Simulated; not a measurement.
# K2SeBr6Zn, PBE: a self-consistent calculation at fixed positions

Program: an electronic-structure code (development build), plane waves with its own PAW datasets. The cell is a crystal's, with a point defect. It was generated, and needn't be a real material.

## Input

Lengths are in Å, energies in eV and positions fractional. Keys for the starting density, mixing and convergence are left out.

```yaml
crystal:
  lattice:
    - [-0.037875, 5.211624, 5.255364]
    - [5.116563, 0.123962, 5.093527]
    - [5.362505, 5.295728, -0.121979]
  atoms:
    - { symbol: K, position: [0.232283, 0.229422, 0.249349] }
    - { symbol: K, position: [0.730648, 0.778715, 0.752019] }
    - { symbol: Se, position: [0.993427, 0.970063, 0.025541] }
    - { symbol: Br, position: [0.790257, 0.229248, 0.234199] }
    - { symbol: Br, position: [0.240581, 0.753723, 0.239584] }
    - { symbol: Br, position: [0.241492, 0.735813, 0.761731] }
    - { symbol: Br, position: [0.766688, 0.267449, 0.802052] }
    - { symbol: Br, position: [0.210375, 0.249634, 0.763528] }
    - { symbol: Br, position: [0.734363, 0.741652, 0.290705] }
    - { symbol: Zn, position: [0.540388, 0.372531, 0.590393] }
kpoints:
  mp_grid: { grid: [3, 3, 3], shift: [0.5, 0.0, 0.0] }
magnetization:
  spin_polarized: false
scf:
  occupations: { method: fermi_dirac, width: 0.021 }
  lower_state_search: "off"
hamiltonian:
  pseudopotentials: { kind: paw }
  xc: pbe
basis:
  ecutwfc: 420
```

## Result

- Free energy: -28569.1492 eV per cell, -2856.9149 eV per atom (its zero depends on the PAW datasets)
- Energy extrapolated to zero smearing: -28569.1489 eV per cell
- Valence electrons: 88
- k-points at the start of the run: 14
- Spin: not polarised

Electrons near each atom are the smooth valence density's integral over a sphere (radii in Å: K 1.40, Se 1.40, Br 1.40, Zn 1.40). The spheres may overlap, only waves up to 11 Å⁻¹ are summed, and the values aren't ionic charges.

| Atom | Electrons |
|---|---|
| K 1 | 7.79 |
| K 2 | 7.78 |
| Se 3 | 15.14 |
| Br 4 | 6.13 |
| Br 5 | 6.12 |
| Br 6 | 6.07 |
| Br 7 | 6.23 |
| Br 8 | 6.14 |
| Br 9 | 6.07 |
| Zn 10 | 11.09 |

Long-wave Fourier components of the smooth valence density, as its integral over the cell times exp(-iG·r), in electrons:

| h k l | d, Å | Re | Im |
|---|---|---|---|
| 0 0 1 | 6.208 | 7.30 | 3.35 |
| 1 0 0 | 6.077 | 7.18 | 3.13 |
| 1 1 1 | 6.021 | 5.55 | 0.26 |
| 0 1 0 | 5.832 | 8.08 | -4.91 |
| 0 1 1 | 5.250 | 19.9 | -1.59 |
| 1 1 0 | 5.229 | 18.8 | 4.30 |
| 1 0 1 | 5.189 | 17.6 | -10.1 |
| 1 0 -1 | 3.810 | 25.1 | 5.76 |
| 1 1 2 | 3.767 | 24.7 | -4.27 |
| 2 1 1 | 3.700 | 25.3 | 0.77 |
| 0 1 -1 | 3.666 | 17.2 | 11.7 |
| 1 -1 0 | 3.618 | 20.2 | -5.83 |
| 1 2 1 | 3.608 | 20.7 | 6.74 |
| 0 1 2 | 3.243 | 1.49 | 0.69 |

This state isn't known to be the ground state.
